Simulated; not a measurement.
# Li2S2H2Ti4Sn2, PBE: a self-consistent calculation at fixed positions

Program: an electronic-structure code (development build), plane waves with its own PAW datasets. The cell is a stack of two films. It was generated, and needn't be a real material.

## Input

Lengths are in Å, energies in eV and positions fractional. Keys for the starting density, mixing and convergence are left out.

```yaml
crystal:
  lattice:
    - [5.861573, 0.009456, 0.039121]
    - [0.00685, 4.308681, -0.008139]
    - [0.056886, -0.016337, 8.690499]
  atoms:
    - { symbol: Li, position: [0.737025, 0.500654, 0.331627] }
    - { symbol: Li, position: [0.24393, 0.512471, 0.326201] }
    - { symbol: S, position: [0.498175, 0.482503, 0.109315] }
    - { symbol: S, position: [0.985088, 0.000283, 0.322487] }
    - { symbol: H, position: [0.992283, 0.994128, 0.173844] }
    - { symbol: H, position: [0.480049, 0.158124, 0.109099] }
    - { symbol: Ti, position: [0.199198, 0.679763, 0.570274] }
    - { symbol: Ti, position: [0.711047, 0.674057, 0.889963] }
    - { symbol: Sn, position: [0.700679, 0.656181, 0.572855] }
    - { symbol: Sn, position: [0.198539, 0.653138, 0.897278] }
    - { symbol: Ti, position: [0.454183, 0.188901, 0.738185] }
    - { symbol: Ti, position: [0.961019, 0.1667, 0.735338] }
kpoints:
  mp_grid: { grid: [3, 4, 2], shift: [0.0, 0.0, 0.5] }
magnetization:
  spin_polarized: false
scf:
  occupations: { method: fermi_dirac }
  lower_state_search: "off"
hamiltonian:
  pseudopotentials: { kind: paw }
  xc: pbe
basis:
  ecutwfc: 420
```

## Result

- Free energy: -24292.1248 eV per cell, -2024.3437 eV per atom (its zero depends on the PAW datasets)
- Energy extrapolated to zero smearing: -24291.9331 eV per cell
- Valence electrons: 96
- k-points at the start of the run: 12
- Spin: not polarised

Electrons near each atom are the smooth valence density's integral over a sphere (radii in Å: Li 1.40, S 1.32, H 0.66, Ti 1.40, Sn 1.40). The spheres may overlap, only waves up to 11 Å⁻¹ are summed, and the values aren't ionic charges.

| Atom | Electrons |
|---|---|
| Li 1 | 3.08 |
| Li 2 | 2.84 |
| S 3 | 5.58 |
| S 4 | 5.56 |
| H 5 | 0.81 |
| H 6 | 0.70 |
| Ti 7 | 10.81 |
| Ti 8 | 10.88 |
| Sn 9 | 12.52 |
| Sn 10 | 12.42 |
| Ti 11 | 10.80 |
| Ti 12 | 10.82 |

Long-wave Fourier components of the smooth valence density, as its integral over the cell times exp(-iG·r), in electrons:

| h k l | d, Å | Re | Im |
|---|---|---|---|
| 0 0 1 | 8.690 | -4.34 | 33.2 |
| 1 0 0 | 5.861 | 0.91 | 0.22 |
| 1 0 1 | 4.889 | -3.97 | -3.56 |
| 1 0 -1 | 4.830 | -4.53 | -2.04 |
| 0 0 2 | 4.345 | -5.86 | 2.28 |
| 0 1 0 | 4.309 | -15.1 | 16.3 |
| 0 1 -1 | 3.866 | 0.06 | -1.04 |
| 0 1 1 | 3.854 | -3.45 | -2.29 |
| 1 0 2 | 3.513 | -1.83 | 6.31 |
| 1 1 0 | 3.477 | 7.16 | 2.06 |
| 1 0 -2 | 3.469 | -3.82 | -6.76 |
| 1 -1 0 | 3.466 | 8.19 | -1.80 |
| 1 1 1 | 3.233 | 0.46 | -1.42 |
| 1 -1 1 | 3.232 | -0.32 | -2.32 |

This state isn't known to be the ground state.
